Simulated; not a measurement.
# NdRu3B2, PBE: a self-consistent calculation at fixed positions

Program: an electronic-structure code (development build), plane waves with its own PAW datasets. The cell is a known structure type with other elements put in, at an estimated volume. It was generated, and needn't be a real material.

## Input

Lengths are in Å, energies in eV and positions fractional. Keys for the starting density, mixing and convergence are left out.

```yaml
crystal:
  lattice:
    - [5.491968, 0.0, 0.0]
    - [-2.745984, 4.756187, 0.0]
    - [0.0, 0.0, 3.133062]
  atoms:
    - { symbol: Nd, position: [0.0, 0.0, 0.0] }
    - { symbol: Ru, position: [0.5, 0.0, 0.5] }
    - { symbol: Ru, position: [0.5, 0.5, 0.5] }
    - { symbol: Ru, position: [0.0, 0.5, 0.5] }
    - { symbol: B, position: [0.33333, 0.66667, 0.0] }
    - { symbol: B, position: [0.66667, 0.33333, 0.0] }
kpoints:
  mp_grid: { grid: [4, 4, 6], shift: [0.0, 0.0, 0.0] }
magnetization:
  spin_polarized: false
scf:
  occupations: { method: fermi_dirac }
  lower_state_search: "off"
hamiltonian:
  pseudopotentials: { kind: paw }
  xc: pbe
basis:
  ecutwfc: 420
```

## Result

- Free energy: -25280.2538 eV per cell, -4213.3756 eV per atom (its zero depends on the PAW datasets)
- Energy extrapolated to zero smearing: -25280.0183 eV per cell
- Valence electrons: 68
- k-points at the start of the run: 16
- Spin: not polarised

Electrons near each atom are the smooth valence density's integral over a sphere (radii in Å: Nd 1.40, Ru 1.40, B 1.15). The spheres may overlap, only waves up to 11 Å⁻¹ are summed, and the values aren't ionic charges.

| Atom | Electrons |
|---|---|
| Nd 1 | 11.62 |
| Ru 2 | 15.42 |
| Ru 3 | 15.42 |
| Ru 4 | 15.42 |
| B 5 | 3.04 |
| B 6 | 3.04 |

Long-wave Fourier components of the smooth valence density, as its integral over the cell times exp(-iG·r), in electrons:

| h k l | d, Å | Re | Im |
|---|---|---|---|
| 0 1 0 | 4.756 | -5.11 | 0.00 |
| 1 0 0 | 4.756 | -5.11 | 0.00 |
| 1 -1 0 | 4.756 | -5.11 | 0.00 |
| 0 0 1 | 3.133 | -20.2 | 0.00 |
| 1 1 0 | 2.746 | -0.91 | 0.00 |
| 1 -2 0 | 2.746 | -0.91 | 0.00 |
| 2 -1 0 | 2.746 | -0.91 | 0.00 |
| 0 1 1 | 2.616 | 12.7 | 0.00 |
| 0 1 -1 | 2.616 | 12.7 | 0.00 |
| 1 0 1 | 2.616 | 12.7 | 0.00 |
| 1 0 -1 | 2.616 | 12.7 | 0.00 |
| 1 -1 1 | 2.616 | 12.7 | 0.00 |
| 1 -1 -1 | 2.616 | 12.7 | 0.00 |
| 0 2 0 | 2.378 | 25.9 | 0.00 |

This state isn't known to be the ground state.
